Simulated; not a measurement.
# Ti4O6, a composed functional: a self-consistent calculation at fixed positions

Program: an electronic-structure code (development build), plane waves with its own PAW datasets. The cell is strained, with displaced atoms. It was generated, and needn't be a real material.

## Input

Lengths are in Å, energies in eV and positions fractional. Keys for the starting density, mixing and convergence are left out.

```yaml
crystal:
  lattice:
    - [5.14852863, 0.1725804, -0.05550915]
    - [2.96134981, 4.66080483, 0.16741076]
    - [2.82451593, 1.8942779, 4.30306648]
  atoms:
    - { symbol: Ti, position: [0.10692682, 0.08147703, 0.1140685] }
    - { symbol: Ti, position: [0.40045764, 0.39431041, 0.41586891] }
    - { symbol: Ti, position: [0.91319571, 0.88889904, 0.90102476] }
    - { symbol: Ti, position: [0.60649847, 0.59243881, 0.61735104] }
    - { symbol: O, position: [0.70620265, 0.7792085, 0.26673368] }
    - { symbol: O, position: [0.22902215, 0.70748652, 0.81426614] }
    - { symbol: O, position: [0.80296146, 0.25367327, 0.7009996] }
    - { symbol: O, position: [0.30413736, 0.1934272, 0.74461533] }
    - { symbol: O, position: [0.74360812, 0.31547741, 0.20620826] }
    - { symbol: O, position: [0.2108192, 0.73593997, 0.30909138] }
kpoints:
  mp_grid: { grid: [3, 3, 3], shift: [0, 0, 0] }
magnetization:
  spin_polarized: false
scf:
  occupations: { method: fermi_dirac, width: 0.1252 }
hamiltonian:
  pseudopotentials: { kind: paw }
  xc:
    exchange: pbe
    correlation: pbe
    exx: { coeff: 0.13, omega: 0.103 }
basis:
  ecutwfc: 420
```

## Result

The hybrid ran on the mesh above. Its free energy and density were then corrected to a 5×4×4 mesh, by adding the change that a PBE run showed between the two meshes.

- Free energy: -13376.3109 eV per cell, -1337.6311 eV per atom (its zero depends on the PAW datasets)
- Valence electrons: 84
- k-points at the start of the run: 14
- Spin: not polarised

Electrons near each atom are the smooth valence density's integral over a sphere (radii in Å: Ti 1.40, O 0.95). The spheres may overlap, only waves up to 11 Å⁻¹ are summed, and the values aren't ionic charges.

| Atom | Electrons |
|---|---|
| Ti 1 | 15.39 |
| Ti 2 | 16.89 |
| Ti 3 | 16.38 |
| Ti 4 | 15.91 |
| O 5 | 6.34 |
| O 6 | 6.78 |
| O 7 | 6.61 |
| O 8 | 6.49 |
| O 9 | 6.37 |
| O 10 | 6.77 |

Long-wave Fourier components of the smooth valence density, as its integral over the cell times exp(-iG·r), in electrons:

| h k l | d, Å | Re | Im |
|---|---|---|---|
| 1 1 1 | 4.498 | 0.25 | -0.36 |
| 0 0 1 | 4.250 | -1.11 | 0.72 |
| 0 1 0 | 4.134 | -1.15 | 1.19 |
| 1 0 0 | 4.089 | 0.68 | -0.52 |
| 0 1 1 | 3.903 | 19.9 | 1.79 |
| 1 1 0 | 3.672 | 19.6 | -0.21 |
| 1 0 1 | 3.465 | 18.6 | -0.75 |
| 1 2 1 | 2.746 | -29.3 | -0.22 |
| 1 1 2 | 2.718 | -29.7 | 4.23 |
| 1 0 -1 | 2.608 | 17.9 | -0.34 |
| 2 1 1 | 2.558 | -28.3 | 3.06 |
| 0 1 -1 | 2.484 | 16.3 | 2.15 |
| 1 -1 0 | 2.481 | 16.6 | -4.16 |
| 1 2 2 | 2.423 | 0.97 | -1.92 |

This state isn't known to be the ground state.
